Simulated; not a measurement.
# TeBrPb3Cu3, PBE: a self-consistent calculation at fixed positions

Program: an electronic-structure code (development build), plane waves with its own PAW datasets. The cell is a known structure type with other elements put in, at an estimated volume. It was generated, and needn't be a real material.

## Input

Lengths are in Å, energies in eV and positions fractional. Keys for the starting density, mixing and convergence are left out.

```yaml
crystal:
  lattice:
    - [3.933666, 2.271105, 3.70548]
    - [-3.933666, 2.271105, 3.70548]
    - [0.0, -4.542211, 3.70548]
  atoms:
    - { symbol: Te, position: [0.25, 0.25, 0.25] }
    - { symbol: Br, position: [0.5705, 0.5705, 0.5705] }
    - { symbol: Pb, position: [0.97437, 0.46562, 0.97437] }
    - { symbol: Pb, position: [0.97437, 0.97437, 0.46562] }
    - { symbol: Pb, position: [0.46562, 0.97437, 0.97437] }
    - { symbol: Cu, position: [0.76984, 0.19811, 0.76984] }
    - { symbol: Cu, position: [0.76984, 0.76984, 0.19811] }
    - { symbol: Cu, position: [0.19811, 0.76984, 0.76984] }
kpoints:
  mp_grid: { grid: [3, 3, 3], shift: [0.0, 0.0, 0.0] }
magnetization:
  spin_polarized: false
scf:
  occupations: { method: fermi_dirac, width: 0.034 }
  lower_state_search: "off"
hamiltonian:
  pseudopotentials: { kind: paw }
  xc: pbe
total_charge: -1
basis:
  ecutwfc: 420
```

## Result

- Free energy: -65342.5848 eV per cell, -8167.8231 eV per atom (its zero depends on the PAW datasets)
- Energy extrapolated to zero smearing: -65342.5773 eV per cell
- Valence electrons: 123
- k-points at the start of the run: 6
- Spin: not polarised

Electrons near each atom are the smooth valence density's integral over a sphere (radii in Å: Te 1.40, Br 1.40, Pb 1.40, Cu 1.40). The spheres may overlap, only waves up to 11 Å⁻¹ are summed, and the values aren't ionic charges.

| Atom | Electrons |
|---|---|
| Te 1 | 14.52 |
| Br 2 | 6.19 |
| Pb 3 | 12.42 |
| Pb 4 | 12.42 |
| Pb 5 | 12.42 |
| Cu 6 | 18.70 |
| Cu 7 | 18.70 |
| Cu 8 | 18.70 |

Long-wave Fourier components of the smooth valence density, as its integral over the cell times exp(-iG·r), in electrons:

| h k l | d, Å | Re | Im |
|---|---|---|---|
| 0 0 1 | 5.809 | 16.5 | 8.26 |
| 0 1 0 | 5.809 | 16.5 | 8.26 |
| 1 0 0 | 5.809 | 16.5 | 8.26 |
| 0 1 1 | 4.307 | -1.85 | 3.05 |
| 1 0 1 | 4.307 | -1.85 | 3.05 |
| 1 1 0 | 4.307 | -1.85 | 3.05 |
| 1 -1 0 | 3.934 | -6.67 | 0.00 |
| 0 1 -1 | 3.934 | -6.67 | 0.00 |
| 1 0 -1 | 3.934 | -6.67 | 0.00 |
| 1 1 1 | 3.705 | -27.8 | 48.1 |
| 1 1 -1 | 3.257 | -25.4 | -54.2 |
| 1 -1 1 | 3.257 | -25.4 | -54.2 |
| 1 -1 -1 | 3.257 | -25.4 | 54.2 |
| 0 0 2 | 2.905 | -26.3 | 3.83 |

This state isn't known to be the ground state.
